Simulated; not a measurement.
# SrSbZr2F11, a composed functional: a self-consistent calculation at fixed positions

Program: an electronic-structure code (development build), plane waves with its own PAW datasets. The cell is a known structure type with other elements put in, at an estimated volume, with no exact symmetry. It was generated, and needn't be a real material.

## Input

Lengths are in Å, energies in eV and positions fractional. Keys for the starting density, mixing and convergence are left out.

```yaml
crystal:
  lattice:
    - [4.74674622, 3.61732941, -0.01234223]
    - [4.77869846, -3.66039331, -0.04519027]
    - [3.6246824, -0.04997864, -7.24116167]
  atoms:
    - { symbol: Sr, position: [0.994879, 0.004396, 0.988854] }
    - { symbol: Sb, position: [0.001291, 0.998019, 0.507464] }
    - { symbol: Zr, position: [0.494981, 0.495816, 0.764065] }
    - { symbol: Zr, position: [0.498849, 0.49632, 0.238868] }
    - { symbol: F, position: [0.506588, 0.485833, 0.499225] }
    - { symbol: F, position: [0.321669, 0.68419, 0.003312] }
    - { symbol: F, position: [0.661947, 0.341786, 0.993258] }
    - { symbol: F, position: [0.267817, 0.254863, 0.355602] }
    - { symbol: F, position: [0.756453, 0.739085, 0.64717] }
    - { symbol: F, position: [0.254642, 0.258091, 0.893865] }
    - { symbol: F, position: [0.735962, 0.735624, 0.11193] }
    - { symbol: F, position: [0.226324, 0.816125, 0.696707] }
    - { symbol: F, position: [0.206781, 0.768849, 0.291037] }
    - { symbol: F, position: [0.76959, 0.186584, 0.31035] }
    - { symbol: F, position: [0.80501, 0.20835, 0.69459] }
kpoints:
  mp_grid: { grid: [3, 3, 3], shift: [0.5, 0.5, 0.0] }
magnetization:
  spin_polarized: false
scf:
  occupations: { method: cold, width: 0.2022 }
hamiltonian:
  pseudopotentials: { kind: paw }
  xc:
    exchange: { pbe: { weight: 1.0, kappa: 0.487, mu: 0.2123 } }
    correlation: { pbe: 1.0 }
basis:
  ecutwfc: 420
```

## Result

- Free energy: -27221.5253 eV per cell, -1814.7684 eV per atom (its zero depends on the PAW datasets)
- Energy extrapolated to zero smearing: -27221.4827 eV per cell
- Valence electrons: 126
- k-points at the start of the run: 14
- Spin: not polarised

Electrons near each atom are the smooth valence density's integral over a sphere (radii in Å: Sr 1.40, Sb 1.40, Zr 1.40, F 0.96). The spheres may overlap, only waves up to 11 Å⁻¹ are summed, and the values aren't ionic charges.

| Atom | Electrons |
|---|---|
| Sr 1 | 8.13 |
| Sb 2 | 12.95 |
| Zr 3 | 10.08 |
| Zr 4 | 10.23 |
| F 5 | 6.73 |
| F 6 | 6.72 |
| F 7 | 6.72 |
| F 8 | 6.74 |
| F 9 | 6.71 |
| F 10 | 6.75 |
| F 11 | 6.75 |
| F 12 | 6.71 |
| F 13 | 6.70 |
| F 14 | 6.70 |
| F 15 | 6.71 |

Long-wave Fourier components of the smooth valence density, as its integral over the cell times exp(-iG·r), in electrons:

| h k l | d, Å | Re | Im |
|---|---|---|---|
| 0 0 1 | 7.219 | -3.02 | 1.08 |
| 0 1 0 | 5.536 | -5.26 | -0.42 |
| 1 0 0 | 5.515 | -6.95 | -0.42 |
| 0 1 1 | 5.221 | -9.40 | 3.34 |
| 1 0 1 | 5.155 | -9.96 | 1.38 |
| 1 1 1 | 4.709 | -2.87 | -0.65 |
| 1 1 0 | 4.246 | 51.3 | 1.26 |
| 1 0 -1 | 3.878 | -5.47 | -3.43 |
| 0 1 -1 | 3.865 | -7.33 | -0.34 |
| 1 1 2 | 3.698 | -3.49 | -1.23 |
| 1 -1 0 | 3.639 | 32.3 | -1.69 |
| 0 0 2 | 3.610 | 0.19 | -0.01 |
| 0 1 2 | 3.555 | 36.3 | -2.06 |
| 1 0 2 | 3.519 | 34.0 | -1.00 |

This state isn't known to be the ground state.
